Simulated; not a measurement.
# SnSe4Cu2HgNi, PBE: a self-consistent calculation at fixed positions

Program: an electronic-structure code (development build), plane waves with its own PAW datasets. The cell is a crystal's, with a point defect. It was generated, and needn't be a real material.

## Input

Lengths are in Å, energies in eV and positions fractional. Keys for the starting density, mixing and convergence are left out.

```yaml
crystal:
  lattice:
    - [0.060184, 5.793495, -0.068141]
    - [5.953924, 0.060184, -0.004374]
    - [3.011338, 2.99358, -5.947087]
  atoms:
    - { symbol: Sn, position: [0.46762, 0.487586, 0.04246] }
    - { symbol: Se, position: [0.420849, 0.403638, 0.708474] }
    - { symbol: Se, position: [0.587752, 0.106951, 0.280158] }
    - { symbol: Se, position: [0.868973, 0.884179, 0.70601] }
    - { symbol: Se, position: [0.142369, 0.619807, 0.252163] }
    - { symbol: Cu, position: [0.74845, 0.220631, 0.498582] }
    - { symbol: Cu, position: [0.260822, 0.74817, 0.494889] }
    - { symbol: Hg, position: [0.969334, 0.983335, 0.022808] }
    - { symbol: Ni, position: [0.965224, 0.491975, 0.959706] }
kpoints:
  mp_grid: { grid: [4, 4, 3], shift: [0.0, 0.5, 0.5] }
magnetization:
  spin_polarized: false
scf:
  occupations: { method: fermi_dirac }
  lower_state_search: "off"
hamiltonian:
  pseudopotentials: { kind: paw }
  xc: pbe
basis:
  ecutwfc: 420
```

## Result

- Free energy: -60803.1764 eV per cell, -6755.9085 eV per atom (its zero depends on the PAW datasets)
- Energy extrapolated to zero smearing: -60803.1407 eV per cell
- Valence electrons: 154
- k-points at the start of the run: 24
- Spin: not polarised

Electrons near each atom are the smooth valence density's integral over a sphere (radii in Å: Sn 1.40, Se 1.40, Cu 1.40, Hg 1.40, Ni 1.38). The spheres may overlap, only waves up to 11 Å⁻¹ are summed, and the values aren't ionic charges.

| Atom | Electrons |
|---|---|
| Sn 1 | 12.47 |
| Se 2 | 14.99 |
| Se 3 | 15.21 |
| Se 4 | 15.11 |
| Se 5 | 15.28 |
| Cu 6 | 18.56 |
| Cu 7 | 18.59 |
| Hg 8 | 18.60 |
| Ni 9 | 17.41 |

Long-wave Fourier components of the smooth valence density, as its integral over the cell times exp(-iG·r), in electrons:

| h k l | d, Å | Re | Im |
|---|---|---|---|
| 0 0 1 | 5.910 | -0.91 | -2.78 |
| 0 1 1 | 5.319 | -14.4 | -4.30 |
| 0 1 0 | 5.314 | -8.11 | 2.54 |
| 1 0 1 | 5.249 | 16.6 | 6.88 |
| 1 0 0 | 5.154 | 14.1 | 4.53 |
| 1 1 1 | 4.194 | -19.9 | -7.87 |
| 1 -1 0 | 4.109 | -22.1 | 4.26 |
| 1 1 2 | 3.449 | 47.7 | -54.3 |
| 1 -1 1 | 3.399 | 36.4 | 34.5 |
| 1 1 0 | 3.393 | 40.5 | 49.4 |
| 1 -1 -1 | 3.349 | 33.0 | -41.7 |
| 1 0 2 | 3.293 | 19.0 | 9.46 |
| 0 1 2 | 3.287 | -0.63 | -4.55 |
| 0 1 -1 | 3.284 | -13.4 | 5.09 |

This state isn't known to be the ground state.
